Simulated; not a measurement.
# Ni4Dy2, r2SCAN +U: a self-consistent calculation at fixed positions

Program: an electronic-structure code (development build), plane waves with its own PAW datasets. The cell matches entry 1524887 of the Crystallography Open Database, at 1.000 times its volume per atom.

## Input

Lengths are in Å, energies in eV and positions fractional. Keys for the starting density, mixing and convergence are left out.

```yaml
crystal:
  lattice:
    - [0.0, 3.58019802, 3.58019802]
    - [3.58019802, 0.0, 3.58019802]
    - [3.58019802, 3.58019802, 0.0]
  atoms:
    - { symbol: Ni, position: [0.625, 0.625, 0.625], spin: 2.0 }
    - { symbol: Ni, position: [0.125, 0.625, 0.625], spin: 2.0 }
    - { symbol: Ni, position: [0.625, 0.625, 0.125], spin: 2.0 }
    - { symbol: Ni, position: [0.625, 0.125, 0.625], spin: 2.0 }
    - { symbol: Dy, position: [0.0, 0.0, 0.0], spin: 5.0 }
    - { symbol: Dy, position: [0.25, 0.25, 0.25], spin: 5.0 }
kpoints:
  mp_grid: { grid: [4, 4, 4], shift: [0.0, 0.0, 0.0] }
magnetization:
  spin_polarized: true
scf:
  occupations: { method: gaussian, width: 0.1843 }
hamiltonian:
  pseudopotentials: { kind: paw }
  xc: r2scan
  hubbard:
    projectors: all-electron-ortho-atomic
    sites:
      - { species: Dy, l: f, u_eff: 3.5 }
      - { species: Ni, l: d, u_eff: 2.55 }
basis:
  ecutwfc: 500
```

## Result

- Free energy: -44614.4296 eV per cell, -7435.7383 eV per atom (its zero depends on the PAW datasets)
- Energy extrapolated to zero smearing: -44614.4112 eV per cell
- Valence electrons: 112
- k-points at the start of the run: 36 (the crystal's symmetry wasn't imposed)
- Spin: collinear
- Total spin moment of the cell: about 10.2 μB

Electrons near each atom are the smooth valence density's integral over a sphere (radii in Å: Ni 1.38, Dy 1.40). The spheres may overlap, only waves up to 11 Å⁻¹ are summed, and the values aren't ionic charges. The spin moments are the program's own, from other spheres that don't overlap.

| Atom | Electrons | Spin moment, μB |
|---|---|---|
| Ni 1 | 17.83 | -0.25 |
| Ni 2 | 17.83 | -0.25 |
| Ni 3 | 17.83 | -0.26 |
| Ni 4 | 17.83 | -0.25 |
| Dy 5 | 17.85 | 5.21 |
| Dy 6 | 17.85 | 5.21 |

Long-wave Fourier components of the smooth valence density, as its integral over the cell times exp(-iG·r), in electrons:

| h k l | d, Å | Re | Im |
|---|---|---|---|
| 0 0 1 | 4.134 | -6.77 | 6.77 |
| 0 1 0 | 4.134 | -6.77 | 6.77 |
| 1 0 0 | 4.134 | -6.77 | 6.77 |
| 1 1 1 | 4.134 | -6.77 | -6.77 |
| 0 1 -1 | 2.532 | 21.7 | 0.00 |
| 1 0 -1 | 2.532 | 21.7 | 0.00 |
| 1 1 2 | 2.532 | 21.7 | 0.00 |
| 1 2 1 | 2.532 | 21.7 | 0.00 |
| 1 -1 0 | 2.532 | 21.7 | 0.00 |
| 2 1 1 | 2.532 | 21.7 | 0.00 |
| 0 1 2 | 2.159 | 25.1 | 25.1 |
| 0 2 1 | 2.159 | 25.1 | 25.1 |
| 1 0 2 | 2.159 | 25.1 | 25.1 |
| 1 1 -1 | 2.159 | 25.1 | -25.1 |

This state isn't known to be the ground state. An open f shell has many self-consistent states, and a run often ends in a higher one.
